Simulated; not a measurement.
# H2BaTi2, a composed functional: a self-consistent calculation at fixed positions

Program: an electronic-structure code (development build), plane waves with its own PAW datasets. The cell is a known structure type with other elements put in, at an estimated volume. It was generated, and needn't be a real material.

## Input

Lengths are in Å, energies in eV and positions fractional. Keys for the starting density, mixing and convergence are left out.

```yaml
crystal:
  lattice:
    - [2.2387, 3.877539, 0.0]
    - [-2.2387, 3.877539, 0.0]
    - [0.0, 0.0, 4.843711]
  atoms:
    - { symbol: H, position: [0.3333, 0.3334, 0.1232] }
    - { symbol: H, position: [0.6667, 0.6666, 0.8768] }
    - { symbol: Ba, position: [0.0, 0.0, 0.0] }
    - { symbol: Ti, position: [0.3333, 0.3334, 0.468], spin: 1.0 }
    - { symbol: Ti, position: [0.6667, 0.6666, 0.532], spin: -1.0 }
kpoints:
  mp_grid: { grid: [5, 5, 4], shift: [0, 0, 0] }
magnetization:
  spin_polarized: true
scf:
  occupations: { method: fermi_dirac }
hamiltonian:
  pseudopotentials: { kind: paw }
  xc: { preset: r2scan0, exx: 0.236 }
basis:
  ecutwfc: 500
```

## Result

- Free energy: -11000.8746 eV per cell, -2200.1749 eV per atom (its zero depends on the PAW datasets)
- Energy extrapolated to zero smearing: -11000.8667 eV per cell
- Valence electrons: 36
- k-points at the start of the run: 33
- Spin: collinear
- Total spin moment of the cell: about -6.0 μB

Electrons near each atom are the smooth valence density's integral over a sphere (radii in Å: H 0.66, Ba 1.40, Ti 1.40). The spheres may overlap, only waves up to 11 Å⁻¹ are summed, and the values aren't ionic charges. The spin moments are the program's own, from other spheres that don't overlap.

| Atom | Electrons | Spin moment, μB |
|---|---|---|
| H 1 | 0.73 | 0.00 |
| H 2 | 0.73 | 0.00 |
| Ba 3 | 7.44 | -0.10 |
| Ti 4 | 11.07 | -1.03 |
| Ti 5 | 11.07 | -1.03 |

Long-wave Fourier components of the smooth valence density, as its integral over the cell times exp(-iG·r), in electrons:

| h k l | d, Å | Re | Im |
|---|---|---|---|
| 0 0 1 | 4.844 | -11.3 | 0.00 |
| 0 1 0 | 3.877 | -4.43 | 0.00 |
| 1 1 0 | 3.877 | -4.42 | 0.00 |
| 1 0 0 | 3.877 | -4.41 | 0.00 |
| 0 1 1 | 3.027 | 6.50 | 0.00 |
| 0 1 -1 | 3.027 | 13.6 | 0.00 |
| 1 0 1 | 3.027 | 6.49 | 0.00 |
| 1 0 -1 | 3.027 | 13.6 | 0.00 |
| 1 1 1 | 3.027 | 13.6 | 0.00 |
| 1 1 -1 | 3.027 | 6.48 | 0.00 |
| 0 0 2 | 2.422 | 13.4 | 0.00 |
| 1 2 0 | 2.239 | 13.9 | 0.00 |
| 1 -1 0 | 2.239 | 13.9 | 0.00 |
| 2 1 0 | 2.239 | 13.9 | 0.00 |

This state isn't known to be the ground state.
